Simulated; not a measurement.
# S4Fe4Ce2, PBE +U: a self-consistent calculation at fixed positions

Program: an electronic-structure code (development build), plane waves with its own PAW datasets. The cell is a known structure type with other elements put in, at an estimated volume. It was generated, and needn't be a real material.

## Input

Lengths are in Å, energies in eV and positions fractional. Keys for the starting density, mixing and convergence are left out.

```yaml
crystal:
  lattice:
    - [7.36567089, 0.0, 0.0]
    - [0.0, 7.36567089, 0.0]
    - [0.0, 0.0, 3.47890646]
  atoms:
    - { symbol: S, position: [0.1696, 0.6696, 0.5], spin: 0.0 }
    - { symbol: S, position: [0.3304, 0.1696, 0.5], spin: 0.0 }
    - { symbol: S, position: [0.8304, 0.3304, 0.5], spin: 0.0 }
    - { symbol: S, position: [0.6696, 0.8304, 0.5], spin: 0.0 }
    - { symbol: Fe, position: [0.3678, 0.8678, 0.0], spin: 4.0 }
    - { symbol: Fe, position: [0.1322, 0.3678, 0.0], spin: -4.0 }
    - { symbol: Fe, position: [0.6322, 0.1322, 0.0], spin: 4.0 }
    - { symbol: Fe, position: [0.8678, 0.6322, 0.0], spin: -4.0 }
    - { symbol: Ce, position: [0.0, 0.0, 0.0], spin: 1.0 }
    - { symbol: Ce, position: [0.5, 0.5, 0.0], spin: -1.0 }
kpoints:
  mp_grid: { grid: [3, 3, 5], shift: [0.5, 0.5, 0.0] }
magnetization:
  spin_polarized: true
scf:
  occupations: { method: fermi_dirac }
hamiltonian:
  pseudopotentials: { kind: paw }
  xc: pbe
  hubbard:
    projectors: all-electron-ortho-atomic
    sites: [{ species: Fe, l: d, u_eff: 4.17 }]
basis:
  ecutwfc: 420
```

## Result

- Free energy: -34676.9543 eV per cell, -3467.6954 eV per atom (its zero depends on the PAW datasets)
- Energy extrapolated to zero smearing: -34676.7629 eV per cell
- Valence electrons: 112
- k-points at the start of the run: 23 (the crystal's symmetry wasn't imposed)
- Spin: collinear
- Total spin moment of the cell: about 0.0 μB

Electrons near each atom are the smooth valence density's integral over a sphere (radii in Å: S 1.32, Fe 1.40, Ce 1.40). The spheres may overlap, only waves up to 11 Å⁻¹ are summed, and the values aren't ionic charges. The spin moments are the program's own, from other spheres that don't overlap.

| Atom | Electrons | Spin moment, μB |
|---|---|---|
| S 1 | 5.27 | -0.01 |
| S 2 | 5.27 | 0.01 |
| S 3 | 5.27 | -0.01 |
| S 4 | 5.27 | 0.01 |
| Fe 5 | 15.22 | 2.87 |
| Fe 6 | 15.22 | -2.87 |
| Fe 7 | 15.22 | 2.87 |
| Fe 8 | 15.22 | -2.87 |
| Ce 9 | 9.43 | 1.07 |
| Ce 10 | 9.43 | -1.07 |

Long-wave Fourier components of the smooth valence density, as its integral over the cell times exp(-iG·r), in electrons:

| h k l | d, Å | Re | Im |
|---|---|---|---|
| 1 1 0 | 5.208 | -13.1 | 0.00 |
| 1 -1 0 | 5.208 | -13.1 | 0.00 |
| 0 2 0 | 3.683 | 0.15 | 0.00 |
| 2 0 0 | 3.683 | 0.27 | 0.00 |
| 0 0 1 | 3.479 | 47.7 | 0.00 |
| 1 2 0 | 3.294 | 26.3 | 0.00 |
| 1 -2 0 | 3.294 | -26.3 | 0.00 |
| 2 1 0 | 3.294 | -26.3 | -0.01 |
| 2 -1 0 | 3.294 | 26.3 | -0.01 |
| 1 1 1 | 2.893 | -9.44 | 0.00 |
| 1 1 -1 | 2.893 | -9.44 | 0.00 |
| 1 -1 1 | 2.893 | -9.44 | 0.00 |
| 1 -1 -1 | 2.893 | -9.44 | 0.00 |
| 2 2 0 | 2.604 | 9.57 | 0.00 |

A later search on this cell and these settings reached a state 4.3 meV per atom lower, so the state above isn't the ground state. An open f shell has many self-consistent states, and a run often ends in a higher one.
